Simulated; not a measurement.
# Os3O7LaBa2, a composed functional: a self-consistent calculation at fixed positions

Program: an electronic-structure code (development build), plane waves with its own PAW datasets. The cell is a known structure type with other elements put in, at an estimated volume. It was generated, and needn't be a real material.

## Input

Lengths are in Å, energies in eV and positions fractional. Keys for the starting density, mixing and convergence are left out.

```yaml
crystal:
  lattice:
    - [3.93572111, 0.0, 0.0]
    - [0.0, 3.93572111, 0.0]
    - [0.0, 0.0, 11.89415671]
  atoms:
    - { symbol: Os, position: [0.0, 0.0, 0.3516] }
    - { symbol: Os, position: [0.0, 0.0, 0.6484] }
    - { symbol: O, position: [0.5, 0.0, 0.0] }
    - { symbol: La, position: [0.5, 0.5, 0.5] }
    - { symbol: O, position: [0.0, 0.5, 0.373] }
    - { symbol: O, position: [0.0, 0.5, 0.627] }
    - { symbol: O, position: [0.0, 0.0, 0.163] }
    - { symbol: O, position: [0.0, 0.0, 0.837] }
    - { symbol: O, position: [0.5, 0.0, 0.362] }
    - { symbol: O, position: [0.5, 0.0, 0.638] }
    - { symbol: Ba, position: [0.5, 0.5, 0.1894] }
    - { symbol: Ba, position: [0.5, 0.5, 0.8106] }
    - { symbol: Os, position: [0.0, 0.0, 0.0] }
kpoints:
  mp_grid: { grid: [5, 5, 2], shift: [0.0, 0.0, 0.0] }
magnetization:
  spin_polarized: false
scf:
  occupations: { method: fermi_dirac }
  lower_state_search: "off"
hamiltonian:
  pseudopotentials: { kind: paw }
  xc: { exchange: b88, correlation: vwn5 }
basis:
  ecutwfc: 420
```

## Result

- Free energy: -56991.6494 eV per cell, -4383.9730 eV per atom (its zero depends on the PAW datasets)
- Energy extrapolated to zero smearing: -56991.4626 eV per cell
- Valence electrons: 121
- k-points at the start of the run: 18
- Spin: not polarised

Electrons near each atom are the smooth valence density's integral over a sphere (radii in Å: Os 1.40, O 0.95, La 1.40, Ba 1.40). The spheres may overlap, only waves up to 11 Å⁻¹ are summed, and the values aren't ionic charges.

| Atom | Electrons |
|---|---|
| Os 1 | 15.33 |
| Os 2 | 15.33 |
| O 3 | 5.76 |
| La 4 | 8.36 |
| O 5 | 5.86 |
| O 6 | 5.86 |
| O 7 | 5.75 |
| O 8 | 5.75 |
| O 9 | 5.86 |
| O 10 | 5.86 |
| Ba 11 | 7.46 |
| Ba 12 | 7.46 |
| Os 13 | 15.29 |

Long-wave Fourier components of the smooth valence density, as its integral over the cell times exp(-iG·r), in electrons:

| h k l | d, Å | Re | Im |
|---|---|---|---|
| 0 0 1 | 11.894 | -10.1 | 0.00 |
| 0 0 2 | 5.947 | 1.81 | 0.00 |
| 0 0 3 | 3.965 | 28.2 | 0.00 |
| 0 1 0 | 3.936 | 32.9 | 0.00 |
| 1 0 0 | 3.936 | 23.0 | 0.00 |
| 0 1 1 | 3.736 | 10.4 | 0.00 |
| 0 1 -1 | 3.736 | 10.4 | 0.00 |
| 1 0 1 | 3.736 | -0.41 | 0.00 |
| 1 0 -1 | 3.736 | -0.41 | 0.00 |
| 0 1 2 | 3.282 | 4.19 | 0.00 |
| 0 1 -2 | 3.282 | 4.19 | 0.00 |
| 1 0 2 | 3.282 | -2.30 | 0.00 |
| 1 0 -2 | 3.282 | -2.30 | 0.00 |
| 0 0 4 | 2.974 | -19.3 | 0.00 |

This state isn't known to be the ground state.
